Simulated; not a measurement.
# O6Pb2TeMg, PBE: a self-consistent calculation at fixed positions

Program: an electronic-structure code (development build), plane waves with its own PAW datasets. The cell is disordered. It was generated, and needn't be a real material.

## Input

Lengths are in Å, energies in eV and positions fractional. Keys for the starting density, mixing and convergence are left out.

```yaml
crystal:
  lattice:
    - [5.12379, 0.201401, -0.039102]
    - [-0.296889, 5.397724, -0.466344]
    - [-1.064766, 0.105072, 5.13925]
  atoms:
    - { symbol: O, position: [0.969401, 0.607405, 0.442094] }
    - { symbol: O, position: [0.013583, 0.803608, 0.797591] }
    - { symbol: O, position: [0.145705, 0.91427, 0.419052] }
    - { symbol: O, position: [0.702132, 0.612272, 0.643215] }
    - { symbol: O, position: [0.669131, 0.915853, 0.825504] }
    - { symbol: O, position: [0.30959, 0.009636, 0.773621] }
    - { symbol: Pb, position: [0.553258, 0.863294, 0.249548] }
    - { symbol: Pb, position: [0.591276, 0.366272, 0.990568] }
    - { symbol: Te, position: [0.896859, 0.209898, 0.622287] }
    - { symbol: Mg, position: [0.341538, 0.339828, 0.426065] }
kpoints:
  mp_grid: { grid: [4, 4, 4], shift: [0.0, 0.0, 0.0] }
magnetization:
  spin_polarized: false
scf:
  occupations: { method: fermi_dirac }
  lower_state_search: "off"
hamiltonian:
  pseudopotentials: { kind: paw }
  xc: pbe
basis:
  ecutwfc: 420
```

## Result

- Free energy: -36099.6964 eV per cell, -3609.9696 eV per atom (its zero depends on the PAW datasets)
- Energy extrapolated to zero smearing: -36099.5991 eV per cell
- Valence electrons: 90
- k-points at the start of the run: 36
- Spin: not polarised

Electrons near each atom are the smooth valence density's integral over a sphere (radii in Å: O 0.95, Pb 1.40, Te 1.40, Mg 1.40). The spheres may overlap, only waves up to 11 Å⁻¹ are summed, and the values aren't ionic charges.

| Atom | Electrons |
|---|---|
| O 1 | 5.40 |
| O 2 | 5.33 |
| O 3 | 5.43 |
| O 4 | 5.47 |
| O 5 | 5.44 |
| O 6 | 5.42 |
| Pb 7 | 12.01 |
| Pb 8 | 12.08 |
| Te 9 | 14.07 |
| Mg 10 | 8.95 |

Long-wave Fourier components of the smooth valence density, as its integral over the cell times exp(-iG·r), in electrons:

| h k l | d, Å | Re | Im |
|---|---|---|---|
| 0 1 0 | 5.416 | 6.74 | -2.49 |
| 0 0 1 | 5.125 | -14.2 | 9.75 |
| 1 0 0 | 5.013 | -5.89 | 11.1 |
| 1 0 -1 | 4.033 | -7.82 | -6.20 |
| 0 1 -1 | 3.834 | -4.45 | -1.70 |
| 1 -1 0 | 3.729 | 2.75 | -6.30 |
| 1 1 0 | 3.631 | 0.33 | -3.36 |
| 0 1 1 | 3.620 | 6.27 | 6.14 |
| 1 1 -1 | 3.272 | 0.13 | -4.07 |
| 1 0 1 | 3.257 | -22.9 | 17.4 |
| 1 -1 -1 | 3.198 | -6.65 | -6.06 |
| 1 -1 1 | 2.860 | 1.31 | -4.27 |
| 1 1 1 | 2.727 | 7.99 | 10.6 |
| 0 2 0 | 2.708 | -5.72 | 16.2 |

This state isn't known to be the ground state.
